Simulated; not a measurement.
# Zn2NaPb2, PBE: a self-consistent calculation at fixed positions

Program: an electronic-structure code (development build), plane waves with its own PAW datasets. The cell is a known structure type with other elements put in, then strained and with its atoms displaced. It was generated, and needn't be a real material.

## Input

Lengths are in Å, energies in eV and positions fractional. Keys for the starting density, mixing and convergence are left out.

```yaml
crystal:
  lattice:
    - [4.371462, 0.008658, -0.070754]
    - [-2.178233, 3.898616, 0.015524]
    - [-0.118916, -0.03853, 7.564525]
  atoms:
    - { symbol: Zn, position: [0.33218, 0.655404, 0.633901] }
    - { symbol: Zn, position: [0.679101, 0.326593, 0.369317] }
    - { symbol: Na, position: [0.99153, 0.990723, 0.003595] }
    - { symbol: Pb, position: [0.346802, 0.68669, 0.263651] }
    - { symbol: Pb, position: [0.67033, 0.347668, 0.742451] }
kpoints:
  mp_grid: { grid: [5, 5, 3], shift: [0.0, 0.5, 0.5] }
magnetization:
  spin_polarized: false
scf:
  occupations: { method: fermi_dirac }
  lower_state_search: "off"
hamiltonian:
  pseudopotentials: { kind: paw }
  xc: pbe
basis:
  ecutwfc: 420
```

## Result

- Free energy: -31936.2891 eV per cell, -6387.2578 eV per atom (its zero depends on the PAW datasets)
- Energy extrapolated to zero smearing: -31936.2396 eV per cell
- Valence electrons: 61
- k-points at the start of the run: 38
- Spin: not polarised

Electrons near each atom are the smooth valence density's integral over a sphere (radii in Å: Zn 1.40, Na 1.40, Pb 1.40). The spheres may overlap, only waves up to 11 Å⁻¹ are summed, and the values aren't ionic charges.

| Atom | Electrons |
|---|---|
| Zn 1 | 11.26 |
| Zn 2 | 11.25 |
| Na 3 | 8.29 |
| Pb 4 | 12.14 |
| Pb 5 | 12.14 |

Long-wave Fourier components of the smooth valence density, as its integral over the cell times exp(-iG·r), in electrons:

| h k l | d, Å | Re | Im |
|---|---|---|---|
| 0 0 1 | 7.561 | -8.41 | -0.01 |
| 0 1 0 | 3.903 | -11.6 | 0.85 |
| 1 0 0 | 3.819 | -11.2 | 1.22 |
| 1 -1 0 | 3.807 | -11.6 | 0.39 |
| 0 0 2 | 3.781 | -12.8 | 0.41 |
| 0 1 -1 | 3.482 | 10.3 | 3.04 |
| 1 0 -1 | 3.455 | 15.8 | 0.17 |
| 0 1 1 | 3.454 | 17.0 | -1.95 |
| 1 -1 -1 | 3.432 | 10.4 | -2.38 |
| 1 -1 1 | 3.370 | 17.0 | 0.85 |
| 1 0 1 | 3.365 | 10.6 | 0.42 |
| 1 0 -2 | 2.732 | 26.6 | 0.31 |
| 0 1 -2 | 2.729 | 1.52 | -0.89 |
| 1 -1 -2 | 2.714 | 1.68 | 1.91 |

This state isn't known to be the ground state.
